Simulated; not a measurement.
# I2F8Rb2, r2SCAN: a self-consistent calculation at fixed positions

Program: an electronic-structure code (development build), plane waves with its own PAW datasets. The cell is a known structure type with other elements put in, then strained and with its atoms displaced. It was generated, and needn't be a real material.

## Input

Lengths are in Å, energies in eV and positions fractional. Keys for the starting density, mixing and convergence are left out.

```yaml
crystal:
  lattice:
    - [-0.103456, 6.353527, 0.036772]
    - [6.233832, -0.103456, 0.028567]
    - [3.03372, 3.084529, -6.900892]
  atoms:
    - { symbol: I, position: [0.905485, 0.63328, 0.744264] }
    - { symbol: I, position: [0.132019, 0.377942, 0.260231] }
    - { symbol: F, position: [0.249042, 0.15957, 0.384463] }
    - { symbol: F, position: [0.658709, 0.318698, 0.906054] }
    - { symbol: F, position: [0.847329, 0.441836, 0.377361] }
    - { symbol: F, position: [0.918539, 0.744814, 0.91459] }
    - { symbol: F, position: [0.721669, 0.834974, 0.59982] }
    - { symbol: F, position: [0.321861, 0.684973, 0.082586] }
    - { symbol: F, position: [0.178275, 0.570823, 0.610751] }
    - { symbol: F, position: [0.091376, 0.225803, 0.076893] }
    - { symbol: Rb, position: [0.379395, 0.143381, 0.758104] }
    - { symbol: Rb, position: [0.632855, 0.891164, 0.2328] }
kpoints:
  mp_grid: { grid: [3, 3, 3], shift: [0.5, 0.5, 0.0] }
magnetization:
  spin_polarized: false
scf:
  occupations: { method: fermi_dirac }
  lower_state_search: "off"
hamiltonian:
  pseudopotentials: { kind: paw }
  xc: r2scan
basis:
  ecutwfc: 500
```

## Result

- Free energy: -28080.5336 eV per cell, -2340.0445 eV per atom (its zero depends on the PAW datasets)
- Energy extrapolated to zero smearing: -28080.4584 eV per cell
- Valence electrons: 108
- k-points at the start of the run: 14
- Spin: not polarised

Electrons near each atom are the smooth valence density's integral over a sphere (radii in Å: I 1.40, F 0.96, Rb 1.40). The spheres may overlap, only waves up to 11 Å⁻¹ are summed, and the values aren't ionic charges.

| Atom | Electrons |
|---|---|
| I 1 | 15.82 |
| I 2 | 16.03 |
| F 3 | 6.87 |
| F 4 | 6.72 |
| F 5 | 6.80 |
| F 6 | 6.83 |
| F 7 | 6.70 |
| F 8 | 6.75 |
| F 9 | 6.81 |
| F 10 | 6.72 |
| Rb 11 | 7.45 |
| Rb 12 | 7.44 |

Long-wave Fourier components of the smooth valence density, as the integral over the cell of the density times exp(-iG·r), in electrons:

| h k l | d, Å | Re | Im |
|---|---|---|---|
| 0 0 1 | 6.933 | 2.48 | -0.08 |
| 1 0 0 | 5.800 | 22.0 | -3.57 |
| 1 0 1 | 5.748 | -20.0 | 0.05 |
| 0 1 0 | 5.704 | -19.7 | 0.21 |
| 0 1 1 | 5.664 | -19.4 | -1.68 |
| 1 -1 0 | 4.523 | -1.69 | 0.08 |
| 1 1 1 | 4.376 | -4.28 | 1.36 |
| 1 -1 -1 | 3.791 | -35.3 | -0.51 |
| 1 -1 1 | 3.785 | 34.1 | -3.84 |
| 1 0 -1 | 3.758 | 15.6 | 0.22 |
| 0 1 -1 | 3.729 | 19.8 | -0.09 |
| 1 1 0 | 3.726 | -38.8 | 4.34 |
| 1 0 2 | 3.716 | -17.3 | 2.93 |
| 0 1 2 | 3.696 | 24.3 | -0.86 |

This state isn't known to be the ground state.
